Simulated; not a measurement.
# In2Ce4Si4, a composed functional: a self-consistent calculation at fixed positions

Program: an electronic-structure code (development build), plane waves with its own PAW datasets. The cell is a known structure type with other elements put in, then strained and with its atoms displaced. It was generated, and needn't be a real material.

## Input

Lengths are in Å, energies in eV and positions fractional. Keys for the starting density, mixing and convergence are left out.

```yaml
crystal:
  lattice:
    - [7.661667, -0.039034, 0.064704]
    - [-0.039034, 7.504163, 0.062553]
    - [0.037481, 0.036235, 4.461467]
  atoms:
    - { symbol: In, position: [0.015517, 0.999359, 0.017505] }
    - { symbol: In, position: [0.492963, 0.50543, 0.003876] }
    - { symbol: Ce, position: [0.194171, 0.687744, 0.486038] }
    - { symbol: Ce, position: [0.331576, 0.187189, 0.466739] }
    - { symbol: Ce, position: [0.814804, 0.322401, 0.491789] }
    - { symbol: Ce, position: [0.690023, 0.8206, 0.51661] }
    - { symbol: Si, position: [0.387629, 0.8583, 0.998138] }
    - { symbol: Si, position: [0.125539, 0.381627, 0.997384] }
    - { symbol: Si, position: [0.611307, 0.105622, 0.996255] }
    - { symbol: Si, position: [0.880269, 0.622535, 0.000923] }
kpoints:
  mp_grid: { grid: [3, 3, 4], shift: [0.0, 0.0, 0.0] }
magnetization:
  spin_polarized: false
scf:
  occupations: { method: fermi_dirac }
  lower_state_search: "off"
hamiltonian:
  pseudopotentials: { kind: paw }
  xc: { exchange: slater, correlation: lda }
basis:
  ecutwfc: 420
```

## Result

- Free energy: -38943.8371 eV per cell, -3894.3837 eV per atom (its zero depends on the PAW datasets)
- Energy extrapolated to zero smearing: -38943.3640 eV per cell
- Valence electrons: 90
- k-points at the start of the run: 19
- Spin: not polarised

Electrons near each atom are the smooth valence density's integral over a sphere (radii in Å: In 1.40, Ce 1.40, Si 1.40). The spheres may overlap, only waves up to 11 Å⁻¹ are summed, and the values aren't ionic charges.

| Atom | Electrons |
|---|---|
| In 1 | 11.45 |
| In 2 | 11.50 |
| Ce 3 | 9.32 |
| Ce 4 | 9.30 |
| Ce 5 | 9.27 |
| Ce 6 | 9.31 |
| Si 7 | 3.29 |
| Si 8 | 3.17 |
| Si 9 | 3.22 |
| Si 10 | 3.18 |

Long-wave Fourier components of the smooth valence density, as its integral over the cell times exp(-iG·r), in electrons:

| h k l | d, Å | Re | Im |
|---|---|---|---|
| 1 0 0 | 7.660 | -1.57 | -1.40 |
| 0 1 0 | 7.503 | -0.18 | 1.13 |
| 1 -1 0 | 5.389 | 9.61 | -0.18 |
| 1 1 0 | 5.332 | 10.2 | 0.10 |
| 0 0 1 | 4.460 | -0.81 | -3.07 |
| 1 0 1 | 3.884 | -1.75 | -2.42 |
| 0 1 1 | 3.862 | -1.61 | -0.06 |
| 2 0 0 | 3.830 | 1.41 | 0.65 |
| 1 0 -1 | 3.826 | 2.58 | -0.94 |
| 0 1 -1 | 3.807 | 1.58 | 1.14 |
| 0 2 0 | 3.752 | 1.55 | 0.41 |
| 1 1 1 | 3.462 | 17.0 | -2.32 |
| 1 -1 1 | 3.436 | 16.2 | -0.30 |
| 1 -1 -1 | 3.436 | 19.1 | 1.12 |

This state isn't known to be the ground state.
